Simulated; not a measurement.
# Ga4Cl8H4, r2SCAN: a self-consistent calculation at fixed positions

Program: an electronic-structure code (development build), plane waves with its own PAW datasets. The cell is a known structure type with other elements put in, at an estimated volume, with no exact symmetry. It was generated, and needn't be a real material.

## Input

Lengths are in Å, energies in eV and positions fractional. Keys for the starting density, mixing and convergence are left out.

```yaml
crystal:
  lattice:
    - [6.1426973, -0.00234165, -0.00189539]
    - [3.07360135, -5.89658222, -0.00112312]
    - [0.60454203, -0.00052081, -9.77320852]
  atoms:
    - { symbol: Ga, position: [0.326201, 0.744186, 0.420529] }
    - { symbol: Ga, position: [0.926228, 0.73254, 0.078245] }
    - { symbol: Ga, position: [0.670878, 0.264685, 0.578236] }
    - { symbol: Ga, position: [0.074315, 0.258627, 0.91945] }
    - { symbol: Cl, position: [0.964715, 0.782328, 0.41827] }
    - { symbol: Cl, position: [0.261031, 0.771807, 0.082254] }
    - { symbol: Cl, position: [0.033338, 0.232993, 0.579258] }
    - { symbol: Cl, position: [0.747365, 0.220277, 0.922874] }
    - { symbol: Cl, position: [0.445502, 0.636549, 0.643478] }
    - { symbol: Cl, position: [0.912937, 0.637474, 0.856498] }
    - { symbol: Cl, position: [0.567356, 0.361846, 0.357406] }
    - { symbol: Cl, position: [0.081445, 0.360838, 0.140288] }
    - { symbol: H, position: [0.420708, 0.874368, 0.36959] }
    - { symbol: H, position: [0.69886, 0.880614, 0.131063] }
    - { symbol: H, position: [0.581293, 0.114966, 0.632874] }
    - { symbol: H, position: [0.296635, 0.120375, 0.865916] }
kpoints:
  mp_grid: { grid: [4, 3, 2], shift: [0.5, 0.5, 0.0] }
magnetization:
  spin_polarized: false
scf:
  occupations: { method: cold, width: 0.071 }
  lower_state_search: "off"
hamiltonian:
  pseudopotentials: { kind: paw }
  xc: r2scan
basis:
  ecutwfc: 500
```

## Result

- Free energy: -23905.9373 eV per cell, -1494.1211 eV per atom (its zero depends on the PAW datasets)
- Energy extrapolated to zero smearing: -23905.9373 eV per cell
- Valence electrons: 112
- k-points at the start of the run: 12
- Spin: not polarised

Electrons near each atom are the smooth valence density's integral over a sphere (radii in Å: Ga 1.40, Cl 1.28, H 0.66). The spheres may overlap, only waves up to 11 Å⁻¹ are summed, and the values aren't ionic charges.

| Atom | Electrons |
|---|---|
| Ga 1 | 12.57 |
| Ga 2 | 12.52 |
| Ga 3 | 12.52 |
| Ga 4 | 12.59 |
| Cl 5 | 6.29 |
| Cl 6 | 6.25 |
| Cl 7 | 6.28 |
| Cl 8 | 6.28 |
| Cl 9 | 6.28 |
| Cl 10 | 6.28 |
| Cl 11 | 6.28 |
| Cl 12 | 6.29 |
| H 13 | 0.82 |
| H 14 | 0.78 |
| H 15 | 0.74 |
| H 16 | 0.81 |

Long-wave Fourier components of the smooth valence density, as its integral over the cell times exp(-iG·r), in electrons:

| h k l | d, Å | Re | Im |
|---|---|---|---|
| 0 0 1 | 9.773 | 0.06 | -0.07 |
| 0 1 0 | 5.895 | -12.1 | -0.10 |
| 1 1 0 | 5.441 | 16.5 | -1.31 |
| 1 0 0 | 5.438 | 17.3 | 0.55 |
| 0 1 1 | 5.048 | 19.9 | -0.20 |
| 0 1 -1 | 5.048 | -20.4 | 0.30 |
| 0 0 2 | 4.886 | 30.4 | 0.12 |
| 1 1 1 | 4.869 | -21.1 | -0.31 |
| 1 0 1 | 4.867 | 20.0 | -0.10 |
| 1 1 -1 | 4.646 | -39.0 | 0.65 |
| 1 0 -1 | 4.644 | 37.4 | -0.11 |
| 0 1 2 | 3.762 | 2.10 | 1.02 |
| 0 1 -2 | 3.762 | 2.19 | -1.82 |
| 1 1 2 | 3.740 | 16.4 | 0.47 |

This state isn't known to be the ground state.
